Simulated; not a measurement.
# Sn2Li2Mg2Pd2, PBE: a self-consistent calculation at fixed positions

Program: an electronic-structure code (development build), plane waves with its own PAW datasets. The cell is strained, with displaced atoms. It was generated, and needn't be a real material.

## Input

Lengths are in Å, energies in eV and positions fractional. Keys for the starting density, mixing and convergence are left out.

```yaml
crystal:
  lattice:
    - [-3.33691, 6.55738, 3.357621]
    - [3.249501, -0.002407, 3.275025]
    - [3.256884, 3.243572, -0.00979]
  atoms:
    - { symbol: Sn, position: [0.004792, 0.008425, 0.997521] }
    - { symbol: Sn, position: [0.500822, 0.500419, 0.002948] }
    - { symbol: Li, position: [0.374573, 0.118977, 0.74987] }
    - { symbol: Li, position: [0.879352, 0.631326, 0.750913] }
    - { symbol: Mg, position: [0.249043, 0.757592, 0.509055] }
    - { symbol: Mg, position: [0.750064, 0.246359, 0.496794] }
    - { symbol: Pd, position: [0.130235, 0.375263, 0.255908] }
    - { symbol: Pd, position: [0.627635, 0.873253, 0.247872] }
kpoints:
  mp_grid: { grid: [3, 5, 5], shift: [0.5, 0.5, 0.5] }
magnetization:
  spin_polarized: false
scf:
  occupations: { method: fermi_dirac }
  lower_state_search: "off"
hamiltonian:
  pseudopotentials: { kind: paw }
  xc: pbe
basis:
  ecutwfc: 420
```

## Result

- Free energy: -30255.7340 eV per cell, -3781.9667 eV per atom (its zero depends on the PAW datasets)
- Energy extrapolated to zero smearing: -30255.6941 eV per cell
- Valence electrons: 90
- k-points at the start of the run: 38
- Spin: not polarised

Electrons near each atom are the smooth valence density's integral over a sphere (radii in Å: Sn 1.40, Li 1.40, Mg 1.40, Pd 1.40). The spheres may overlap, only waves up to 11 Å⁻¹ are summed, and the values aren't ionic charges.

| Atom | Electrons |
|---|---|
| Sn 1 | 12.30 |
| Sn 2 | 12.29 |
| Li 3 | 2.80 |
| Li 4 | 2.79 |
| Mg 5 | 8.95 |
| Mg 6 | 8.94 |
| Pd 7 | 17.32 |
| Pd 8 | 17.30 |

Long-wave Fourier components of the smooth valence density, as the integral over the cell of the density times exp(-iG·r), in electrons:

| h k l | d, Å | Re | Im |
|---|---|---|---|
| 1 0 0 | 7.664 | -0.09 | -0.56 |
| 0 1 0 | 3.950 | 0.55 | -0.26 |
| 0 1 1 | 3.926 | -0.67 | 0.62 |
| 1 0 1 | 3.923 | -0.01 | 0.82 |
| 2 0 0 | 3.832 | 2.65 | -23.9 |
| 0 0 1 | 3.779 | 3.53 | -22.7 |
| 1 -1 0 | 3.769 | 4.58 | 22.9 |
| 1 1 1 | 3.765 | 4.64 | 22.5 |
| 1 1 0 | 3.300 | 3.40 | -0.38 |
| 1 -1 -1 | 3.275 | 3.39 | 1.18 |
| 2 0 1 | 3.261 | 3.48 | 0.81 |
| 1 0 -1 | 3.028 | -0.91 | -0.23 |
| 2 1 1 | 3.011 | 1.48 | -1.58 |
| 2 -1 0 | 3.004 | -0.41 | -0.16 |

This state isn't known to be the ground state.
